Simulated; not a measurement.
# Zn2Ni2Cu4, BLYP: a self-consistent calculation at fixed positions

Program: an electronic-structure code (development build), plane waves with its own PAW datasets. The cell is strained, with displaced atoms. It was generated, and needn't be a real material.

## Input

Lengths are in Å, energies in eV and positions fractional. Keys for the starting density, mixing and convergence are left out.

```yaml
crystal:
  lattice:
    - [7.386373, 0.049304, 0.021518]
    - [0.024652, 3.623832, -0.011433]
    - [0.010759, -0.011433, 3.647387]
  atoms:
    - { symbol: Zn, position: [0.246264, 0.530046, 0.026572] }
    - { symbol: Zn, position: [0.755067, 0.500971, 0.01323] }
    - { symbol: Ni, position: [0.007692, 0.010154, 0.99617] }
    - { symbol: Ni, position: [0.503919, 0.023563, 0.968873] }
    - { symbol: Cu, position: [0.00536, 0.535094, 0.502118] }
    - { symbol: Cu, position: [0.504592, 0.509334, 0.520087] }
    - { symbol: Cu, position: [0.265231, 0.960801, 0.514048] }
    - { symbol: Cu, position: [0.741944, 0.994082, 0.501573] }
kpoints:
  mp_grid: { grid: [3, 5, 5], shift: [0.5, 0.5, 0.0] }
magnetization:
  spin_polarized: false
scf:
  occupations: { method: fermi_dirac }
  lower_state_search: "off"
hamiltonian:
  pseudopotentials: { kind: paw }
  xc: blyp
basis:
  ecutwfc: 420
```

## Result

- Free energy: -44890.5340 eV per cell, -5611.3168 eV per atom (its zero depends on the PAW datasets)
- Energy extrapolated to zero smearing: -44890.4885 eV per cell
- Valence electrons: 136
- k-points at the start of the run: 38
- Spin: not polarised

Electrons near each atom are the smooth valence density's integral over a sphere (radii in Å: Zn 1.40, Ni 1.38, Cu 1.40). The spheres may overlap, only waves up to 11 Å⁻¹ are summed, and the values aren't ionic charges.

| Atom | Electrons |
|---|---|
| Zn 1 | 11.61 |
| Zn 2 | 11.62 |
| Ni 3 | 17.71 |
| Ni 4 | 17.76 |
| Cu 5 | 18.77 |
| Cu 6 | 18.84 |
| Cu 7 | 18.78 |
| Cu 8 | 18.80 |

Long-wave Fourier components of the smooth valence density, as the integral over the cell of the density times exp(-iG·r), in electrons:

| h k l | d, Å | Re | Im |
|---|---|---|---|
| 1 0 0 | 7.386 | -2.04 | -0.44 |
| 2 0 0 | 3.693 | 11.3 | -2.59 |
| 0 0 1 | 3.647 | -15.0 | 4.66 |
| 0 1 0 | 3.623 | 10.9 | 7.48 |
| 1 0 1 | 3.278 | 3.18 | -4.62 |
| 1 1 0 | 3.271 | 2.64 | 3.35 |
| 1 0 -1 | 3.263 | 2.49 | 4.05 |
| 1 -1 0 | 3.236 | -7.00 | -3.21 |
| 2 1 0 | 2.604 | -13.2 | -3.34 |
| 2 0 1 | 2.603 | 9.41 | 4.07 |
| 2 0 -1 | 2.587 | 9.33 | -6.48 |
| 0 1 -1 | 2.579 | 9.39 | -12.7 |
| 2 -1 0 | 2.569 | -12.3 | 4.98 |
| 0 1 1 | 2.562 | 9.75 | -4.63 |

This state isn't known to be the ground state. Spin polarisation was switched off, and a magnetic state may lie much lower.
